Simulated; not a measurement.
# Er4Si4S8, PBE: a self-consistent calculation at fixed positions

Program: an electronic-structure code (development build), plane waves with its own PAW datasets. The cell is a known structure type with other elements put in, then strained and with its atoms displaced. It was generated, and needn't be a real material.

## Input

Lengths are in Å, energies in eV and positions fractional. Keys for the starting density, mixing and convergence are left out.

```yaml
crystal:
  lattice:
    - [13.363333, 0.01579, -0.006243]
    - [0.004687, 3.969466, 0.006353]
    - [-0.002936, 0.010063, 6.280286]
  atoms:
    - { symbol: Er, position: [0.134031, 0.240357, 0.492395] }
    - { symbol: Er, position: [0.362711, 0.736922, 0.998124] }
    - { symbol: Er, position: [0.635231, 0.251815, 0.003825] }
    - { symbol: Er, position: [0.863787, 0.748104, 0.504242] }
    - { symbol: Si, position: [0.447965, 0.246632, 0.388537] }
    - { symbol: Si, position: [0.059549, 0.749568, 0.88887] }
    - { symbol: Si, position: [0.94981, 0.274838, 0.115071] }
    - { symbol: Si, position: [0.552395, 0.749898, 0.605636] }
    - { symbol: S, position: [0.294108, 0.254177, 0.219528] }
    - { symbol: S, position: [0.21072, 0.733803, 0.727527] }
    - { symbol: S, position: [0.789642, 0.258547, 0.277622] }
    - { symbol: S, position: [0.705527, 0.764465, 0.77713] }
    - { symbol: S, position: [0.465403, 0.261234, 0.764852] }
    - { symbol: S, position: [0.041513, 0.761766, 0.259183] }
    - { symbol: S, position: [0.961372, 0.266266, 0.748467] }
    - { symbol: S, position: [0.535991, 0.764351, 0.244443] }
kpoints:
  mp_grid: { grid: [2, 5, 3], shift: [0.5, 0.5, 0.5] }
magnetization:
  spin_polarized: false
scf:
  occupations: { method: fermi_dirac }
  lower_state_search: "off"
hamiltonian:
  pseudopotentials: { kind: paw }
  xc: pbe
basis:
  ecutwfc: 420
```

## Result

- Free energy: -58115.3749 eV per cell, -3632.2109 eV per atom (its zero depends on the PAW datasets)
- Energy extrapolated to zero smearing: -58114.3397 eV per cell
- Valence electrons: 152
- k-points at the start of the run: 15
- Spin: not polarised

Electrons near each atom are the smooth valence density's integral over a sphere (radii in Å: Er 1.40, Si 1.40, S 1.32). The spheres may overlap, only waves up to 11 Å⁻¹ are summed, and the values aren't ionic charges.

| Atom | Electrons |
|---|---|
| Er 1 | 20.12 |
| Er 2 | 20.17 |
| Er 3 | 20.15 |
| Er 4 | 20.12 |
| Si 5 | 3.34 |
| Si 6 | 3.34 |
| Si 7 | 3.31 |
| Si 8 | 3.37 |
| S 9 | 5.50 |
| S 10 | 5.49 |
| S 11 | 5.46 |
| S 12 | 5.49 |
| S 13 | 5.48 |
| S 14 | 5.50 |
| S 15 | 5.47 |
| S 16 | 5.52 |

Long-wave Fourier components of the smooth valence density, as its integral over the cell times exp(-iG·r), in electrons:

| h k l | d, Å | Re | Im |
|---|---|---|---|
| 1 0 0 | 13.363 | -0.24 | -0.24 |
| 2 0 0 | 6.682 | -0.71 | -0.66 |
| 0 0 1 | 6.280 | 0.46 | -0.76 |
| 1 0 -1 | 5.686 | -43.6 | -0.63 |
| 1 0 1 | 5.682 | -44.8 | -0.88 |
| 2 0 -1 | 4.578 | -2.94 | 0.08 |
| 2 0 1 | 4.574 | 1.84 | -0.03 |
| 3 0 0 | 4.454 | 0.28 | -0.29 |
| 0 1 0 | 3.969 | -1.41 | -0.08 |
| 1 1 0 | 3.808 | 1.36 | 0.49 |
| 1 -1 0 | 3.803 | 0.43 | 0.43 |
| 3 0 -1 | 3.635 | 59.2 | 0.96 |
| 3 0 1 | 3.632 | 56.7 | 1.12 |
| 2 1 0 | 3.416 | -46.4 | -3.98 |

This state isn't known to be the ground state.
